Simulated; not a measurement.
# CuNd, PBE0: a self-consistent calculation at fixed positions

Program: an electronic-structure code (development build), plane waves with its own PAW datasets. The cell is a known structure type with other elements put in, at an estimated volume. It was generated, and needn't be a real material.

## Input

Lengths are in Å, energies in eV and positions fractional. Keys for the starting density, mixing and convergence are left out.

```yaml
crystal:
  lattice:
    - [3.531462, 0.0, 0.0]
    - [0.0, 3.531462, 0.0]
    - [0.0, 0.0, 3.573345]
  atoms:
    - { symbol: Cu, position: [0.0, 0.0, 0.0] }
    - { symbol: Nd, position: [0.5, 0.5, 0.5] }
kpoints:
  mp_grid: { grid: [3, 3, 3], shift: [0, 0, 0] }
magnetization:
  spin_polarized: false
scf:
  occupations: { method: fermi_dirac }
hamiltonian:
  pseudopotentials: { kind: paw }
  xc: pbe0
basis:
  ecutwfc: 420
```

## Result

The hybrid ran on the mesh above. Its free energy and density were then corrected to a 5×5×5 mesh, by adding the change that a PBE run showed between the two meshes.

- Free energy: -13953.2200 eV per cell, -6976.6100 eV per atom (its zero depends on the PAW datasets)
- Valence electrons: 33
- Spin: not polarised

Electrons near each atom are the smooth valence density's integral over a sphere (radii in Å: Cu 1.40, Nd 1.40). The spheres may overlap, only waves up to 11 Å⁻¹ are summed, and the values aren't ionic charges.

| Atom | Electrons |
|---|---|
| Cu 1 | 18.52 |
| Nd 2 | 11.62 |

Long-wave Fourier components of the smooth valence density, as the integral over the cell of the density times exp(-iG·r), in electrons:

| h k l | d, Å | Re | Im |
|---|---|---|---|
| 0 0 1 | 3.573 | 7.78 | 0.00 |
| 0 1 0 | 3.531 | 7.83 | 0.00 |
| 1 0 0 | 3.531 | 7.88 | 0.00 |
| 0 1 1 | 2.512 | 18.4 | 0.00 |
| 0 1 -1 | 2.512 | 18.4 | 0.00 |
| 1 0 1 | 2.512 | 18.4 | 0.00 |
| 1 0 -1 | 2.512 | 18.4 | 0.00 |
| 1 1 0 | 2.497 | 18.3 | 0.00 |
| 1 -1 0 | 2.497 | 18.3 | 0.00 |
| 1 1 1 | 2.047 | 8.11 | 0.00 |
| 1 1 -1 | 2.047 | 8.11 | 0.00 |
| 1 -1 1 | 2.047 | 8.11 | 0.00 |
| 1 -1 -1 | 2.047 | 8.11 | 0.00 |
| 0 0 2 | 1.787 | 12.6 | 0.00 |

A later search on this cell and these settings reached a state 197 meV per atom lower, so the state above isn't the ground state. Spin polarisation was switched off, and a magnetic state may lie much lower.
